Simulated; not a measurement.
# WSr2N6Te, a composed functional: a self-consistent calculation at fixed positions

Program: an electronic-structure code (development build), plane waves with its own PAW datasets. The cell is a known structure type with other elements put in, at an estimated volume. It was generated, and needn't be a real material.

## Input

Lengths are in Å, energies in eV and positions fractional. Keys for the starting density, mixing and convergence are left out.

```yaml
crystal:
  lattice:
    - [0.0, 4.23953948, 4.23953948]
    - [4.23953948, 0.0, 4.23953948]
    - [4.23953948, 4.23953948, 0.0]
  atoms:
    - { symbol: W, position: [0.0, 0.0, 0.0] }
    - { symbol: Sr, position: [0.25, 0.25, 0.25] }
    - { symbol: Sr, position: [0.75, 0.75, 0.75] }
    - { symbol: "N", position: [0.75, 0.25, 0.25] }
    - { symbol: "N", position: [0.25, 0.75, 0.25] }
    - { symbol: "N", position: [0.25, 0.75, 0.75] }
    - { symbol: "N", position: [0.75, 0.25, 0.75] }
    - { symbol: "N", position: [0.25, 0.25, 0.75] }
    - { symbol: "N", position: [0.75, 0.75, 0.25] }
    - { symbol: Te, position: [0.5, 0.5, 0.5] }
kpoints:
  mp_grid: { grid: [4, 4, 4], shift: [0.0, 0.0, 0.0] }
magnetization:
  spin_polarized: false
scf:
  occupations: { method: fermi_dirac }
  lower_state_search: "off"
hamiltonian:
  pseudopotentials: { kind: paw }
  xc: { exchange: { b88: 0.74, rpbe: 0.26 }, correlation: pbe }
basis:
  ecutwfc: 420
```

## Result

- Free energy: -26834.1118 eV per cell, -2683.4112 eV per atom (its zero depends on the PAW datasets)
- Energy extrapolated to zero smearing: -26834.0260 eV per cell
- Valence electrons: 80
- k-points at the start of the run: 8
- Spin: not polarised

Electrons near each atom are the smooth valence density's integral over a sphere (radii in Å: W 1.40, Sr 1.40, N 1.02, Te 1.40). The spheres may overlap, only waves up to 11 Å⁻¹ are summed, and the values aren't ionic charges.

| Atom | Electrons |
|---|---|
| W 1 | 12.40 |
| Sr 2 | 7.98 |
| Sr 3 | 7.98 |
| N 4 | 4.74 |
| N 5 | 4.74 |
| N 6 | 4.74 |
| N 7 | 4.74 |
| N 8 | 4.74 |
| N 9 | 4.74 |
| Te 10 | 14.39 |

Long-wave Fourier components of the smooth valence density, as its integral over the cell times exp(-iG·r), in electrons:

| h k l | d, Å | Re | Im |
|---|---|---|---|
| 0 0 1 | 4.895 | -1.95 | 0.00 |
| 0 1 0 | 4.895 | -1.95 | 0.00 |
| 1 0 0 | 4.895 | -1.95 | 0.00 |
| 1 1 1 | 4.895 | -1.95 | 0.00 |
| 0 1 1 | 4.239 | 16.8 | 0.00 |
| 1 0 1 | 4.239 | 16.8 | 0.00 |
| 1 1 0 | 4.239 | 16.8 | 0.00 |
| 0 1 -1 | 2.998 | 18.6 | 0.00 |
| 1 0 -1 | 2.998 | 18.6 | 0.00 |
| 1 1 2 | 2.998 | 18.6 | 0.00 |
| 1 2 1 | 2.998 | 18.6 | 0.00 |
| 1 -1 0 | 2.998 | 18.6 | 0.00 |
| 2 1 1 | 2.998 | 18.6 | 0.00 |
| 0 1 2 | 2.557 | -2.14 | 0.00 |

This state isn't known to be the ground state.
